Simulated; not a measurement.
# F2O2Cl2Pb4Si2Al2Lu2, a composed functional: a self-consistent calculation at fixed positions

Program: an electronic-structure code (development build), plane waves with its own PAW datasets. The cell is a stack of two films. It was generated, and needn't be a real material.

## Input

Lengths are in Å, energies in eV and positions fractional. Keys for the starting density, mixing and convergence are left out.

```yaml
crystal:
  lattice:
    - [7.703898, 0.001193, 0.003114]
    - [1.014519, -6.793694, -0.046805]
    - [0.002702, 0.045867, 6.680323]
  atoms:
    - { symbol: F, position: [0.878199, 0.231461, 0.519362] }
    - { symbol: F, position: [0.107987, 0.306975, 0.225508] }
    - { symbol: O, position: [0.592934, 0.331351, 0.239103] }
    - { symbol: O, position: [0.386161, 0.232929, 0.534604] }
    - { symbol: Cl, position: [0.479687, 0.876381, 0.107145] }
    - { symbol: Cl, position: [0.929615, 0.889565, 0.063062] }
    - { symbol: Pb, position: [0.185876, 0.037281, 0.494372] }
    - { symbol: Pb, position: [0.647229, 0.04102, 0.448764] }
    - { symbol: Pb, position: [0.307859, 0.511913, 0.307843] }
    - { symbol: Pb, position: [0.774219, 0.530039, 0.274375] }
    - { symbol: Si, position: [0.603805, 0.030118, 0.793473] }
    - { symbol: Si, position: [0.930032, 0.531418, 0.804589] }
    - { symbol: Al, position: [0.598511, 0.53183, 0.818919] }
    - { symbol: Al, position: [0.924711, 0.020513, 0.804439] }
    - { symbol: Lu, position: [0.255749, 0.269871, 0.817304] }
    - { symbol: Lu, position: [0.28166, 0.787854, 0.79783] }
kpoints:
  mp_grid: { grid: [3, 3, 3], shift: [0.0, 0.5, 0.5] }
magnetization:
  spin_polarized: false
scf:
  occupations: { method: fermi_dirac }
  lower_state_search: "off"
hamiltonian:
  pseudopotentials: { kind: paw }
  xc: { exchange: r2scan, correlation: pbesol }
basis:
  ecutwfc: 500
```

## Result

- Free energy: -84552.1574 eV per cell, -5284.5098 eV per atom (its zero depends on the PAW datasets)
- Energy extrapolated to zero smearing: -84552.0416 eV per cell
- Valence electrons: 160
- k-points at the start of the run: 14
- Spin: not polarised

Electrons near each atom are the smooth valence density's integral over a sphere (radii in Å: F 0.96, O 0.95, Cl 1.28, Pb 1.40, Si 1.40, Al 1.40, Lu 1.40). The spheres may overlap, only waves up to 11 Å⁻¹ are summed, and the values aren't ionic charges.

| Atom | Electrons |
|---|---|
| F 1 | 6.72 |
| F 2 | 6.70 |
| O 3 | 5.63 |
| O 4 | 5.73 |
| Cl 5 | 6.29 |
| Cl 6 | 6.42 |
| Pb 7 | 12.15 |
| Pb 8 | 12.05 |
| Pb 9 | 11.87 |
| Pb 10 | 11.93 |
| Si 11 | 3.41 |
| Si 12 | 2.97 |
| Al 13 | 1.81 |
| Al 14 | 2.56 |
| Lu 15 | 22.96 |
| Lu 16 | 22.94 |

Long-wave Fourier components of the smooth valence density, as its integral over the cell times exp(-iG·r), in electrons:

| h k l | d, Å | Re | Im |
|---|---|---|---|
| 1 0 0 | 7.620 | -9.57 | -39.2 |
| 0 1 0 | 6.793 | 7.35 | -18.4 |
| 0 0 1 | 6.680 | -10.4 | 8.74 |
| 1 1 0 | 5.489 | -5.45 | -6.63 |
| 1 0 1 | 5.030 | 40.3 | -9.21 |
| 1 0 -1 | 5.016 | -36.7 | -9.64 |
| 0 1 -1 | 4.796 | -5.71 | -1.95 |
| 1 -1 0 | 4.735 | 1.54 | 1.74 |
| 0 1 1 | 4.730 | -13.7 | 38.1 |
| 1 1 -1 | 4.260 | -8.80 | -0.28 |
| 1 1 1 | 4.222 | 0.60 | -0.80 |
| 1 -1 1 | 3.884 | 6.76 | -1.89 |
| 1 -1 -1 | 3.843 | 2.42 | 5.23 |
| 2 0 0 | 3.810 | -47.3 | 7.02 |

This state isn't known to be the ground state.
